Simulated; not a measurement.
# TeZn, PBE: a self-consistent calculation at fixed positions

Program: an electronic-structure code (development build), plane waves with its own PAW datasets. The cell is strained, with displaced atoms. It was generated, and needn't be a real material.

## Input

Lengths are in Å, energies in eV and positions fractional. Keys for the starting density, mixing and convergence are left out.

```yaml
crystal:
  lattice:
    - [0.009937, 3.123814, 3.103135]
    - [3.144463, -0.009019, 3.122091]
    - [3.14218, 3.140486, -0.006735]
  atoms:
    - { symbol: Te, position: [0.007069, 0.980828, 0.944323] }
    - { symbol: Zn, position: [0.253102, 0.238974, 0.206529] }
kpoints:
  mp_grid: { grid: [5, 5, 5], shift: [0.0, 0.0, 0.5] }
magnetization:
  spin_polarized: false
scf:
  occupations: { method: fermi_dirac }
  lower_state_search: "off"
hamiltonian:
  pseudopotentials: { kind: paw }
  xc: pbe
basis:
  ecutwfc: 420
```

## Result

- Free energy: -10299.9054 eV per cell, -5149.9527 eV per atom (its zero depends on the PAW datasets)
- Energy extrapolated to zero smearing: -10299.9054 eV per cell
- Valence electrons: 28
- k-points at the start of the run: 63
- Spin: not polarised

Electrons near each atom are the smooth valence density's integral over a sphere (radii in Å: Te 1.40, Zn 1.40). The spheres may overlap, only waves up to 11 Å⁻¹ are summed, and the values aren't ionic charges.

| Atom | Electrons |
|---|---|
| Te 1 | 14.14 |
| Zn 2 | 11.15 |

Long-wave Fourier components of the smooth valence density, as the integral over the cell of the density times exp(-iG·r), in electrons:

| h k l | d, Å | Re | Im |
|---|---|---|---|
| 0 1 0 | 3.626 | 11.5 | -7.88 |
| 0 0 1 | 3.623 | 12.7 | -5.14 |
| 1 1 1 | 3.612 | 6.96 | 13.2 |
| 1 0 0 | 3.597 | 10.6 | -9.66 |
| 0 1 1 | 3.138 | 0.60 | 1.53 |
| 1 0 1 | 3.137 | 0.98 | 0.78 |
| 1 1 0 | 3.116 | 1.11 | 0.31 |
| 1 1 2 | 2.221 | 10.6 | 8.67 |
| 0 1 -1 | 2.220 | 13.4 | -2.95 |
| 1 -1 0 | 2.216 | 13.6 | -1.73 |
| 1 2 1 | 2.216 | 12.2 | 6.17 |
| 1 0 -1 | 2.207 | 12.9 | -4.59 |
| 2 1 1 | 2.201 | 12.8 | 4.57 |
| 1 0 2 | 1.895 | 1.33 | 8.61 |

This state isn't known to be the ground state.
